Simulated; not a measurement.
# B8Ba4, r2SCAN: a self-consistent calculation at fixed positions

Program: an electronic-structure code (development build), plane waves with its own PAW datasets. The cell is a known structure type with other elements put in, at an estimated volume. It was generated, and needn't be a real material.

## Input

Lengths are in Å, energies in eV and positions fractional. Keys for the starting density, mixing and convergence are left out.

```yaml
crystal:
  lattice:
    - [6.876454, 0.0, 0.0]
    - [0.0, 4.219826, 0.0]
    - [0.0, 0.0, 7.955709]
  atoms:
    - { symbol: B, position: [0.043, 0.25, 0.174] }
    - { symbol: B, position: [0.457, 0.75, 0.674] }
    - { symbol: B, position: [0.543, 0.25, 0.326] }
    - { symbol: B, position: [0.957, 0.75, 0.826] }
    - { symbol: Ba, position: [0.26029, 0.25, 0.88863] }
    - { symbol: Ba, position: [0.23971, 0.75, 0.38863] }
    - { symbol: Ba, position: [0.76029, 0.25, 0.61137] }
    - { symbol: Ba, position: [0.73971, 0.75, 0.11137] }
    - { symbol: B, position: [0.646, 0.25, 0.9135] }
    - { symbol: B, position: [0.854, 0.75, 0.4135] }
    - { symbol: B, position: [0.146, 0.25, 0.5865] }
    - { symbol: B, position: [0.354, 0.75, 0.0865] }
kpoints:
  mp_grid: { grid: [3, 4, 3], shift: [0.0, 0.5, 0.5] }
magnetization:
  spin_polarized: false
scf:
  occupations: { method: cold, width: 0.0189 }
  lower_state_search: "off"
hamiltonian:
  pseudopotentials: { kind: paw }
  xc: r2scan
basis:
  ecutwfc: 500
```

## Result

- Free energy: -25083.7448 eV per cell, -2090.3121 eV per atom (its zero depends on the PAW datasets)
- Energy extrapolated to zero smearing: -25083.7445 eV per cell
- Valence electrons: 64
- k-points at the start of the run: 8
- Spin: not polarised

Electrons near each atom are the smooth valence density's integral over a sphere (radii in Å: B 1.15, Ba 1.40). The spheres may overlap, only waves up to 11 Å⁻¹ are summed, and the values aren't ionic charges.

| Atom | Electrons |
|---|---|
| B 1 | 2.13 |
| B 2 | 2.13 |
| B 3 | 2.13 |
| B 4 | 2.13 |
| Ba 5 | 7.60 |
| Ba 6 | 7.60 |
| Ba 7 | 7.60 |
| Ba 8 | 7.60 |
| B 9 | 2.30 |
| B 10 | 2.30 |
| B 11 | 2.30 |
| B 12 | 2.30 |

Long-wave Fourier components of the smooth valence density, as its integral over the cell times exp(-iG·r), in electrons:

| h k l | d, Å | Re | Im |
|---|---|---|---|
| 1 0 1 | 5.202 | -2.09 | 0.00 |
| 1 0 -1 | 5.202 | -2.09 | 0.00 |
| 0 0 2 | 3.978 | 2.89 | 0.00 |
| 0 1 1 | 3.728 | 10.0 | 0.00 |
| 0 1 -1 | 3.728 | -10.0 | 0.00 |
| 1 0 2 | 3.443 | 11.0 | 0.00 |
| 1 0 -2 | 3.443 | -11.0 | 0.00 |
| 2 0 0 | 3.438 | -13.5 | 0.00 |
| 1 1 1 | 3.277 | -8.92 | 0.00 |
| 1 1 -1 | 3.277 | -8.92 | 0.00 |
| 1 -1 1 | 3.277 | 8.92 | 0.00 |
| 1 -1 -1 | 3.277 | 8.92 | 0.00 |
| 2 0 1 | 3.156 | -0.87 | 0.00 |
| 2 0 -1 | 3.156 | 0.87 | 0.00 |

This state isn't known to be the ground state.
